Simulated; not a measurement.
# Ti2Ge4, PBE: a self-consistent calculation at fixed positions

Program: an electronic-structure code (development build), plane waves with its own PAW datasets. The cell is strained, with displaced atoms. It was generated, and needn't be a real material.

## Input

Lengths are in Å, energies in eV and positions fractional. Keys for the starting density, mixing and convergence are left out.

```yaml
crystal:
  lattice:
    - [0.077973, 2.692353, 4.37492]
    - [-0.135581, -2.514587, 4.270875]
    - [4.596679, 2.791635, 0.022313]
  atoms:
    - { symbol: Ti, position: [0.994879, 0.011106, 0.055261] }
    - { symbol: Ti, position: [0.181197, 0.260682, 0.554177] }
    - { symbol: Ge, position: [0.665479, 0.31891, 0.68622] }
    - { symbol: Ge, position: [0.356174, 0.621159, 0.330317] }
    - { symbol: Ge, position: [0.64115, 0.903683, 0.804258] }
    - { symbol: Ge, position: [0.893547, 0.593146, 0.18865] }
kpoints:
  mp_grid: { grid: [5, 5, 4], shift: [0.5, 0.5, 0.5] }
magnetization:
  spin_polarized: false
scf:
  occupations: { method: fermi_dirac, width: 0.0322 }
  lower_state_search: "off"
hamiltonian:
  pseudopotentials: { kind: paw }
  xc: pbe
basis:
  ecutwfc: 420
```

## Result

- Free energy: -22180.4093 eV per cell, -3696.7349 eV per atom (its zero depends on the PAW datasets)
- Energy extrapolated to zero smearing: -22180.4053 eV per cell
- Valence electrons: 80
- k-points at the start of the run: 50
- Spin: not polarised

Electrons near each atom are the smooth valence density's integral over a sphere (radii in Å: Ti 1.40, Ge 1.40). The spheres may overlap, only waves up to 11 Å⁻¹ are summed, and the values aren't ionic charges.

| Atom | Electrons |
|---|---|
| Ti 1 | 10.91 |
| Ti 2 | 10.97 |
| Ge 3 | 13.16 |
| Ge 4 | 13.03 |
| Ge 5 | 13.09 |
| Ge 6 | 13.10 |

Long-wave Fourier components of the smooth valence density, as its integral over the cell times exp(-iG·r), in electrons:

| h k l | d, Å | Re | Im |
|---|---|---|---|
| 0 0 1 | 4.478 | -1.91 | 0.65 |
| 1 1 0 | 4.320 | 0.93 | 1.28 |
| 1 0 1 | 4.153 | -4.18 | -1.83 |
| 0 1 -1 | 4.054 | -4.34 | -4.32 |
| 1 0 0 | 3.943 | 1.77 | 8.58 |
| 0 1 0 | 3.812 | -4.58 | 0.62 |
| 1 1 -1 | 3.134 | 0.40 | 6.13 |
| 1 1 1 | 3.085 | -4.05 | -2.35 |
| 1 -1 1 | 2.595 | -0.69 | -6.25 |
| 1 0 2 | 2.570 | 19.6 | -30.7 |
| 0 1 -2 | 2.560 | 25.0 | -13.4 |
| 2 1 1 | 2.482 | 0.39 | -3.43 |
| 2 1 0 | 2.447 | -10.4 | -9.97 |
| 1 0 -1 | 2.422 | 20.1 | 21.5 |

This state isn't known to be the ground state.
